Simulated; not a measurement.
# CaSm2, a composed functional: a self-consistent calculation at fixed positions

Program: an electronic-structure code (development build), plane waves with its own PAW datasets. The cell is a known structure type with other elements put in, at an estimated volume. It was generated, and needn't be a real material.

## Input

Lengths are in Å, energies in eV and positions fractional. Keys for the starting density, mixing and convergence are left out.

```yaml
crystal:
  lattice:
    - [2.06025924, 3.5684694, 0.0]
    - [-2.06025924, 3.5684694, 0.0]
    - [0.0, 0.0, 6.40151828]
  atoms:
    - { symbol: Ca, position: [0.0, 0.0, 0.0] }
    - { symbol: Sm, position: [0.33333, 0.33334, 0.25], spin: 5.0 }
    - { symbol: Sm, position: [0.66667, 0.66666, 0.75], spin: -5.0 }
kpoints:
  mp_grid: { grid: [5, 5, 3], shift: [0, 0, 0] }
magnetization:
  spin_polarized: true
scf:
  occupations: { method: fermi_dirac }
hamiltonian:
  pseudopotentials: { kind: paw }
  xc: { exchange: pbesol, correlation: pbesol, exx: { coeff: 0.447 } }
basis:
  ecutwfc: 420
```

## Result

- Free energy: -18196.0078 eV per cell, -6065.3359 eV per atom (its zero depends on the PAW datasets)
- Energy extrapolated to zero smearing: -18196.0075 eV per cell
- Valence electrons: 42
- k-points at the start of the run: 12
- Spin: collinear
- Total spin moment of the cell: about 0.0 μB

Electrons near each atom are the smooth valence density's integral over a sphere (radii in Å: Ca 1.40, Sm 1.40). The spheres may overlap, only waves up to 11 Å⁻¹ are summed, and the values aren't ionic charges. The spin moments are the program's own, from other spheres that don't overlap.

| Atom | Electrons | Spin moment, μB |
|---|---|---|
| Ca 1 | 8.77 | 0.00 |
| Sm 2 | 13.93 | 5.96 |
| Sm 3 | 13.93 | -5.96 |

Long-wave Fourier components of the smooth valence density, as its integral over the cell times exp(-iG·r), in electrons:

| h k l | d, Å | Re | Im |
|---|---|---|---|
| 0 0 1 | 6.402 | 8.57 | 0.00 |
| 0 1 0 | 3.568 | -3.88 | 0.00 |
| 1 0 0 | 3.568 | -3.88 | 0.00 |
| 1 1 0 | 3.568 | -3.88 | 0.00 |
| 0 0 2 | 3.201 | -12.7 | 0.00 |
| 0 1 1 | 3.117 | -10.2 | 0.00 |
| 0 1 -1 | 3.117 | 21.2 | 0.00 |
| 1 0 1 | 3.117 | -10.2 | 0.00 |
| 1 0 -1 | 3.117 | 21.2 | 0.00 |
| 1 1 1 | 3.117 | 21.2 | 0.00 |
| 1 1 -1 | 3.117 | -10.2 | 0.00 |
| 0 1 2 | 2.383 | 11.6 | 0.00 |
| 0 1 -2 | 2.383 | 11.3 | 0.00 |
| 1 0 2 | 2.383 | 11.6 | 0.00 |

A later search on this cell and these settings reached a state 69 meV per atom lower, so the state above isn't the ground state. An open f shell has many self-consistent states, and a run often ends in a higher one.
